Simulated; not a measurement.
# Sm4Au2P4O2, PBE: a self-consistent calculation at fixed positions

Program: an electronic-structure code (development build), plane waves with its own PAW datasets. The cell is a known structure type with other elements put in, then strained and with its atoms displaced. It was generated, and needn't be a real material.

## Input

Lengths are in Å, energies in eV and positions fractional. Keys for the starting density, mixing and convergence are left out.

```yaml
crystal:
  lattice:
    - [0.096052, 4.07534, 0.078615]
    - [7.887725, -1.866864, 0.08119]
    - [-1.147975, 1.874907, -7.80177]
  atoms:
    - { symbol: Sm, position: [0.123721, 0.910797, 0.661606] }
    - { symbol: Sm, position: [0.835313, 0.054274, 0.325983] }
    - { symbol: Sm, position: [0.243083, 0.653697, 0.275] }
    - { symbol: Sm, position: [0.809055, 0.369473, 0.735251] }
    - { symbol: Au, position: [0.387934, 0.718585, 0.859887] }
    - { symbol: Au, position: [0.631883, 0.313223, 0.081534] }
    - { symbol: P, position: [0.149231, 0.261482, 0.020066] }
    - { symbol: P, position: [0.822833, 0.749475, 0.008029] }
    - { symbol: P, position: [0.569964, 0.654144, 0.54453] }
    - { symbol: P, position: [0.515539, 0.339837, 0.459893] }
    - { symbol: O, position: [0.300354, 0.933086, 0.368473] }
    - { symbol: O, position: [0.735886, 0.032931, 0.607215] }
kpoints:
  mp_grid: { grid: [5, 3, 3], shift: [0.0, 0.5, 0.0] }
magnetization:
  spin_polarized: false
scf:
  occupations: { method: fermi_dirac }
  lower_state_search: "off"
hamiltonian:
  pseudopotentials: { kind: paw }
  xc: pbe
basis:
  ecutwfc: 420
```

## Result

- Free energy: -63427.9187 eV per cell, -5285.6599 eV per atom (its zero depends on the PAW datasets)
- Energy extrapolated to zero smearing: -63426.4195 eV per cell
- Valence electrons: 134
- k-points at the start of the run: 23
- Spin: not polarised

Electrons near each atom are the smooth valence density's integral over a sphere (radii in Å: Sm 1.40, Au 1.40, P 1.39, O 0.95). The spheres may overlap, only waves up to 11 Å⁻¹ are summed, and the values aren't ionic charges.

| Atom | Electrons |
|---|---|
| Sm 1 | 13.79 |
| Sm 2 | 13.79 |
| Sm 3 | 13.73 |
| Sm 4 | 13.66 |
| Au 5 | 18.10 |
| Au 6 | 18.37 |
| P 7 | 5.37 |
| P 8 | 4.71 |
| P 9 | 4.56 |
| P 10 | 4.42 |
| O 11 | 5.71 |
| O 12 | 5.65 |

Long-wave Fourier components of the smooth valence density, as its integral over the cell times exp(-iG·r), in electrons:

| h k l | d, Å | Re | Im |
|---|---|---|---|
| 0 1 0 | 7.822 | 3.31 | 6.24 |
| 0 0 1 | 7.818 | 0.70 | 3.20 |
| 0 1 -1 | 6.050 | -12.1 | -3.14 |
| 0 1 1 | 5.124 | -29.3 | -8.38 |
| 1 0 0 | 3.927 | -7.22 | 4.22 |
| 0 2 0 | 3.911 | -14.2 | 10.3 |
| 0 0 2 | 3.909 | -15.8 | 1.27 |
| 1 -1 1 | 3.792 | 0.58 | -4.33 |
| 1 0 1 | 3.785 | -13.7 | 3.92 |
| 1 -1 0 | 3.781 | -23.6 | 1.93 |
| 0 2 -1 | 3.754 | -11.3 | 7.87 |
| 0 1 -2 | 3.752 | 20.3 | -12.1 |
| 1 1 0 | 3.290 | 48.7 | -2.97 |
| 0 2 1 | 3.288 | -45.5 | -1.36 |

This state isn't known to be the ground state.
